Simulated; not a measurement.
# F4Se6, PBE: a self-consistent calculation at fixed positions

Program: an electronic-structure code (development build), plane waves with its own PAW datasets. The cell is a known structure type with other elements put in, at an estimated volume. It was generated, and needn't be a real material.

## Input

Lengths are in Å, energies in eV and positions fractional. Keys for the starting density, mixing and convergence are left out.

```yaml
crystal:
  lattice:
    - [0.0, 3.52045, 0.0]
    - [6.309439, -1.760225, 0.0]
    - [0.765835, 0.0, -8.753527]
  atoms:
    - { symbol: F, position: [0.205, 0.41, 0.855] }
    - { symbol: F, position: [0.795, 0.59, 0.145] }
    - { symbol: F, position: [0.615, 0.23, 0.555] }
    - { symbol: F, position: [0.385, 0.77, 0.445] }
    - { symbol: Se, position: [0.032, 0.064, 0.718] }
    - { symbol: Se, position: [0.968, 0.936, 0.282] }
    - { symbol: Se, position: [0.78, 0.56, 0.663] }
    - { symbol: Se, position: [0.22, 0.44, 0.337] }
    - { symbol: Se, position: [0.375, 0.75, 0.966] }
    - { symbol: Se, position: [0.625, 0.25, 0.034] }
kpoints:
  mp_grid: { grid: [5, 3, 2], shift: [0.0, 0.0, 0.5] }
magnetization:
  spin_polarized: false
scf:
  occupations: { method: methfessel_paxton, width: 0.0257 }
  lower_state_search: "off"
hamiltonian:
  pseudopotentials: { kind: paw }
  xc: pbe
basis:
  ecutwfc: 420
```

## Result

- Free energy: -36033.1518 eV per cell, -3603.3152 eV per atom (its zero depends on the PAW datasets)
- Energy extrapolated to zero smearing: -36033.1516 eV per cell
- Valence electrons: 124
- k-points at the start of the run: 15
- Spin: not polarised

Electrons near each atom are the smooth valence density's integral over a sphere (radii in Å: F 0.96, Se 1.40). The spheres may overlap, only waves up to 11 Å⁻¹ are summed, and the values aren't ionic charges.

| Atom | Electrons |
|---|---|
| F 1 | 6.57 |
| F 2 | 6.57 |
| F 3 | 6.54 |
| F 4 | 6.54 |
| Se 5 | 14.40 |
| Se 6 | 14.40 |
| Se 7 | 14.41 |
| Se 8 | 14.41 |
| Se 9 | 14.43 |
| Se 10 | 14.43 |

Long-wave Fourier components of the smooth valence density, as its integral over the cell times exp(-iG·r), in electrons:

| h k l | d, Å | Re | Im |
|---|---|---|---|
| 0 0 1 | 8.754 | 3.28 | 0.00 |
| 0 1 0 | 6.285 | -9.68 | 0.00 |
| 0 1 1 | 5.330 | 5.84 | 0.00 |
| 0 1 -1 | 4.907 | -5.64 | 0.00 |
| 0 0 2 | 4.377 | -5.62 | 0.00 |
| 0 1 2 | 3.748 | -13.5 | 0.00 |
| 0 1 -2 | 3.453 | 0.62 | 0.00 |
| 1 0 0 | 3.390 | 5.20 | 0.00 |
| 1 -1 0 | 3.390 | 5.21 | 0.00 |
| 1 0 1 | 3.187 | -17.1 | 0.00 |
| 1 -1 -1 | 3.187 | -17.1 | 0.00 |
| 0 2 0 | 3.143 | 3.36 | 0.00 |
| 1 0 -1 | 3.136 | -7.01 | 0.00 |
| 1 -1 1 | 3.136 | -7.00 | 0.00 |

This state isn't known to be the ground state.
